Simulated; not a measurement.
# O6B2Sc2, a composed functional: a self-consistent calculation at fixed positions

Program: an electronic-structure code (development build), plane waves with its own PAW datasets. The cell is disordered. It was generated, and needn't be a real material.

## Input

Lengths are in Å, energies in eV and positions fractional. Keys for the starting density, mixing and convergence are left out.

```yaml
crystal:
  lattice:
    - [4.405471, 0.463934, -0.42809]
    - [-0.002574, 5.209297, -0.012093]
    - [0.115376, 1.289242, 4.401188]
  atoms:
    - { symbol: O, position: [0.007301, 0.711517, 0.903759] }
    - { symbol: O, position: [0.801437, 0.55516, 0.292619] }
    - { symbol: O, position: [0.418466, 0.408865, 0.214913] }
    - { symbol: O, position: [0.572008, 0.886198, 0.983451] }
    - { symbol: O, position: [0.674606, 0.564837, 0.927574] }
    - { symbol: O, position: [0.363449, 0.794665, 0.722836] }
    - { symbol: B, position: [0.437009, 0.707121, 0.337955] }
    - { symbol: B, position: [0.602138, 0.120738, 0.521353] }
    - { symbol: Sc, position: [0.041, 0.059218, 0.298333] }
    - { symbol: Sc, position: [0.249563, 0.361648, 0.734899] }
kpoints:
  mp_grid: { grid: [4, 4, 4], shift: [0.5, 0.0, 0.5] }
magnetization:
  spin_polarized: false
scf:
  occupations: { method: fermi_dirac }
  lower_state_search: "off"
hamiltonian:
  pseudopotentials: { kind: paw }
  xc: { exchange: r2scan, correlation: pbe }
basis:
  ecutwfc: 500
```

## Result

- Free energy: -7982.0762 eV per cell, -798.2076 eV per atom (its zero depends on the PAW datasets)
- Energy extrapolated to zero smearing: -7981.9948 eV per cell
- Valence electrons: 64
- k-points at the start of the run: 32
- Spin: not polarised

Electrons near each atom are the smooth valence density's integral over a sphere (radii in Å: O 0.95, B 1.15, Sc 1.40). The spheres may overlap, only waves up to 11 Å⁻¹ are summed, and the values aren't ionic charges.

| Atom | Electrons |
|---|---|
| O 1 | 5.47 |
| O 2 | 5.56 |
| O 3 | 5.65 |
| O 4 | 5.58 |
| O 5 | 5.52 |
| O 6 | 5.56 |
| B 7 | 2.72 |
| B 8 | 2.55 |
| Sc 9 | 9.52 |
| Sc 10 | 9.55 |

Long-wave Fourier components of the smooth valence density, as the integral over the cell of the density times exp(-iG·r), in electrons:

| h k l | d, Å | Re | Im |
|---|---|---|---|
| 0 1 0 | 4.967 | -6.71 | 5.76 |
| 1 0 0 | 4.415 | -3.59 | -4.57 |
| 0 0 1 | 4.395 | 6.52 | -0.34 |
| 0 1 1 | 3.885 | -8.87 | 5.52 |
| 1 1 0 | 3.515 | -2.30 | -3.52 |
| 1 0 -1 | 3.230 | -10.9 | 9.15 |
| 1 -1 0 | 3.120 | 10.5 | 0.04 |
| 1 0 1 | 3.011 | 4.38 | 0.43 |
| 1 1 1 | 2.963 | -10.1 | -7.03 |
| 0 1 -1 | 2.906 | 1.56 | 9.80 |
| 1 -1 -1 | 2.873 | 5.95 | 6.31 |
| 1 1 -1 | 2.569 | -0.57 | 7.84 |
| 0 2 1 | 2.486 | -8.36 | -9.43 |
| 0 2 0 | 2.483 | 3.57 | 2.74 |

This state isn't known to be the ground state.
